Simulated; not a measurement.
# F4Zr, PBE: a self-consistent calculation at fixed positions

Program: an electronic-structure code (development build), plane waves with its own PAW datasets. The system is an isolated atom, molecule or cluster in a periodic box.

## Input

Lengths are in Å, energies in eV and positions fractional. Keys for the starting density, mixing and convergence are left out.

```yaml
crystal:
  lattice:
    - [12.540928, 0.0, 0.0]
    - [0.0, 11.417611, 0.0]
    - [0.0, 0.0, 11.737492]
  atoms:
    - { symbol: F, position: [0.374848907, 0.486561587, 0.602734874], spin: 0.2 }
    - { symbol: F, position: [0.410298107, 0.611625447, 0.397265126], spin: 0.2 }
    - { symbol: Zr, position: [0.495451008, 0.521714067, 0.501957557], spin: 0.2 }
    - { symbol: F, position: [0.625151093, 0.607776409, 0.453814619], spin: 0.2 }
    - { symbol: F, position: [0.56943872, 0.388374553, 0.570642479], spin: 0.2 }
kpoints:
  mp_grid: { grid: [1, 1, 1], shift: [0.0, 0.0, 0.0] }
magnetization:
  spin_polarized: true
scf:
  occupations: { method: fermi_dirac, width: 0.0911 }
hamiltonian:
  pseudopotentials: { kind: paw }
  xc: pbe
basis:
  ecutwfc: 420
total_charge: 1
```

## Result

- Free energy: -7411.3342 eV per cell, -1482.2668 eV per atom (its zero depends on the PAW datasets)
- Energy extrapolated to zero smearing: -7411.2808 eV per cell
- Valence electrons: 39
- k-points at the start of the run: 1
- Spin: collinear
- Total spin moment of the cell: about 1.0 μB

Electrons near each atom are the smooth valence density's integral over a sphere (radii in Å: F 0.96, Zr 1.40). The spheres may overlap, only waves up to 11 Å⁻¹ are summed, and the values aren't ionic charges. The spin moments are the program's own, from other spheres that don't overlap.

| Atom | Electrons | Spin moment, μB |
|---|---|---|
| F 1 | 6.57 | 0.26 |
| F 2 | 6.61 | 0.20 |
| Zr 3 | 10.36 | -0.02 |
| F 4 | 6.56 | 0.26 |
| F 5 | 6.58 | 0.25 |

Long-wave Fourier components of the smooth valence density, as its integral over the cell times exp(-iG·r), in electrons:

| h k l | d, Å | Re | Im |
|---|---|---|---|
| 1 0 0 | 12.541 | -32.3 | -1.08 |
| 0 0 1 | 11.738 | -34.2 | 1.13 |
| 0 1 0 | 11.418 | -33.0 | 5.17 |
| 1 0 1 | 8.570 | 29.4 | -1.02 |
| 1 0 -1 | 8.570 | 27.6 | 0.64 |
| 1 1 0 | 8.443 | 28.2 | -1.76 |
| 1 -1 0 | 8.443 | 26.5 | 5.61 |
| 0 1 1 | 8.184 | 35.2 | -6.32 |
| 0 1 -1 | 8.184 | 22.8 | -2.71 |
| 1 1 1 | 6.854 | -31.0 | 3.76 |
| 1 1 -1 | 6.854 | -18.2 | 1.15 |
| 1 -1 1 | 6.854 | -20.1 | -2.61 |
| 1 -1 -1 | 6.854 | -27.6 | -5.22 |
| 2 0 0 | 6.271 | 16.1 | 1.44 |

This state isn't known to be the ground state.
